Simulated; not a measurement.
# Co8Mn4Sc, a composed functional +U: a self-consistent calculation at fixed positions

Program: an electronic-structure code (development build), plane waves with its own PAW datasets. The cell is a crystal's, with a point defect. It was generated, and needn't be a real material.

## Input

Lengths are in Å, energies in eV and positions fractional. Keys for the starting density, mixing and convergence are left out.

```yaml
crystal:
  lattice:
    - [-0.023369, -0.009052, 4.985868]
    - [4.274891, -4.259554, 2.480529]
    - [4.311574, 4.272869, -2.521025]
  atoms:
    - { symbol: Co, position: [0.018131, 0.012906, 0.006764] }
    - { symbol: Mn, position: [0.488098, 0.019577, 0.485766] }
    - { symbol: Mn, position: [0.502733, 0.508539, 0.006691] }
    - { symbol: Mn, position: [0.98602, 0.004718, 0.50772] }
    - { symbol: Mn, position: [0.98371, 0.511359, 0.982574] }
    - { symbol: Co, position: [0.494866, 0.797665, 0.780859] }
    - { symbol: Co, position: [0.290839, 0.201298, 0.780236] }
    - { symbol: Co, position: [0.477988, 0.203017, 0.190818] }
    - { symbol: Co, position: [0.693346, 0.786551, 0.192675] }
    - { symbol: Co, position: [0.029739, 0.314061, 0.336378] }
    - { symbol: Sc, position: [0.337532, 0.636296, 0.315176] }
    - { symbol: Co, position: [0.983047, 0.652994, 0.68353] }
    - { symbol: Co, position: [0.682466, 0.334782, 0.666314] }
kpoints:
  mp_grid: { grid: [4, 3, 3], shift: [0.0, 0.0, 0.0] }
magnetization:
  spin_polarized: false
scf:
  occupations: { method: cold, width: 0.0984 }
  lower_state_search: "off"
hamiltonian:
  pseudopotentials: { kind: paw }
  xc: { exchange: b88, correlation: pbe }
  hubbard:
    projectors: all-electron-ortho-atomic
    sites: [{ species: Mn, l: d, u_eff: 4.1 }]
basis:
  ecutwfc: 420
```

## Result

- Free energy: -58808.5477 eV per cell, -4523.7344 eV per atom (its zero depends on the PAW datasets)
- Energy extrapolated to zero smearing: -58808.5481 eV per cell
- Valence electrons: 207
- k-points at the start of the run: 19
- Spin: not polarised

Electrons near each atom are the smooth valence density's integral over a sphere (radii in Å: Co 1.39, Mn 1.40, Sc 1.40). The spheres may overlap, only waves up to 11 Å⁻¹ are summed, and the values aren't ionic charges.

| Atom | Electrons |
|---|---|
| Co 1 | 16.09 |
| Mn 2 | 14.81 |
| Mn 3 | 14.82 |
| Mn 4 | 14.71 |
| Mn 5 | 14.93 |
| Co 6 | 16.71 |
| Co 7 | 16.67 |
| Co 8 | 16.72 |
| Co 9 | 16.75 |
| Co 10 | 16.51 |
| Sc 11 | 9.80 |
| Co 12 | 16.46 |
| Co 13 | 16.47 |

Eigenvalues of the Hubbard occupation matrices (for one spin):

- Mn 2 3d: 0.19 0.48 0.67 0.75 0.87
- Mn 3 3d: 0.19 0.39 0.73 0.77 0.88
- Mn 4 3d: 0.17 0.54 0.61 0.77 0.88
- Mn 5 3d: 0.21 0.46 0.69 0.75 0.86

Long-wave Fourier components of the smooth valence density, as its integral over the cell times exp(-iG·r), in electrons:

| h k l | d, Å | Re | Im |
|---|---|---|---|
| 0 0 1 | 6.058 | 6.79 | 7.02 |
| 0 1 0 | 6.040 | 3.80 | -9.31 |
| 1 0 -1 | 4.329 | -8.04 | -5.11 |
| 1 1 -1 | 4.310 | -6.10 | -5.72 |
| 1 0 0 | 4.297 | -4.84 | 2.21 |
| 1 1 0 | 4.294 | -19.8 | -7.50 |
| 0 1 1 | 4.293 | -24.1 | 3.50 |
| 0 1 -1 | 4.262 | -12.4 | 12.8 |
| 1 0 -2 | 3.057 | 1.99 | -6.18 |
| 1 -1 -1 | 3.047 | 0.22 | 8.96 |
| 1 1 -2 | 3.044 | 13.4 | 8.30 |
| 1 -1 0 | 3.030 | 10.1 | -5.93 |
| 0 0 2 | 3.029 | -13.4 | -10.9 |
| 1 2 -1 | 3.027 | 2.82 | -4.27 |

A later search on this cell and these settings reached a state 1.0 meV per atom lower, so the state above isn't the ground state.
